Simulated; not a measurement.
# Mn2Sb2, PBEsol +U: a self-consistent calculation at fixed positions

Program: an electronic-structure code (development build), plane waves with its own PAW datasets. The cell is a known structure type with other elements put in, at an estimated volume. It was generated, and needn't be a real material.

## Input

Lengths are in Å, energies in eV and positions fractional. Keys for the starting density, mixing and convergence are left out.

```yaml
crystal:
  lattice:
    - [5.4843549, 2.74217745, 2.74217745]
    - [2.74217745, 5.4843549, 2.74217745]
    - [2.74217745, 2.74217745, 5.4843549]
  atoms:
    - { symbol: Mn, position: [0.0, 0.0, 0.0], spin: 4.0 }
    - { symbol: Mn, position: [0.5, 0.5, 0.5], spin: 4.0 }
    - { symbol: Sb, position: [0.25, 0.25, 0.25] }
    - { symbol: Sb, position: [0.75, 0.75, 0.75] }
kpoints:
  mp_grid: { grid: [5, 5, 5], shift: [0.0, 0.0, 0.0] }
magnetization:
  spin_polarized: true
scf:
  occupations: { method: fermi_dirac, width: 0.0102 }
hamiltonian:
  pseudopotentials: { kind: paw }
  xc: pbesol
  hubbard:
    projectors: all-electron-ortho-atomic
    sites: [{ species: Mn, l: d, u_eff: 4.3 }]
basis:
  ecutwfc: 420
```

## Result

- Free energy: -20549.5641 eV per cell, -5137.3910 eV per atom (its zero depends on the PAW datasets)
- Energy extrapolated to zero smearing: -20549.5636 eV per cell
- Valence electrons: 60
- k-points at the start of the run: 19
- Spin: collinear
- Total spin moment of the cell: about 8.1 μB

Electrons near each atom are the smooth valence density's integral over a sphere (radii in Å: Mn 1.40, Sb 1.40). The spheres may overlap, only waves up to 11 Å⁻¹ are summed, and the values aren't ionic charges. The spin moments are the program's own, from other spheres that don't overlap.

| Atom | Electrons | Spin moment, μB |
|---|---|---|
| Mn 1 | 14.17 | 4.20 |
| Mn 2 | 14.17 | 4.20 |
| Sb 3 | 13.33 | -0.20 |
| Sb 4 | 13.33 | -0.20 |

Long-wave Fourier components of the smooth valence density, as its integral over the cell times exp(-iG·r), in electrons:

| h k l | d, Å | Re | Im |
|---|---|---|---|
| 2 2 2 | 3.166 | 2.66 | 0.00 |
| 0 1 1 | 3.166 | 2.68 | 0.00 |
| 1 0 1 | 3.166 | 2.68 | 0.00 |
| 1 1 0 | 3.166 | 2.68 | 0.00 |
| 1 1 2 | 2.742 | 35.8 | 0.00 |
| 1 2 1 | 2.742 | 35.8 | 0.00 |
| 2 1 1 | 2.742 | 35.8 | 0.00 |
| 2 3 3 | 1.939 | 25.8 | 0.00 |
| 3 2 3 | 1.939 | 25.8 | 0.00 |
| 3 3 2 | 1.939 | 25.8 | 0.00 |
| 0 1 -1 | 1.939 | 25.8 | 0.00 |
| 1 0 -1 | 1.939 | 25.8 | 0.00 |
| 1 -1 0 | 1.939 | 25.8 | 0.00 |
| 3 3 4 | 1.654 | 3.08 | 0.00 |

This state isn't known to be the ground state.
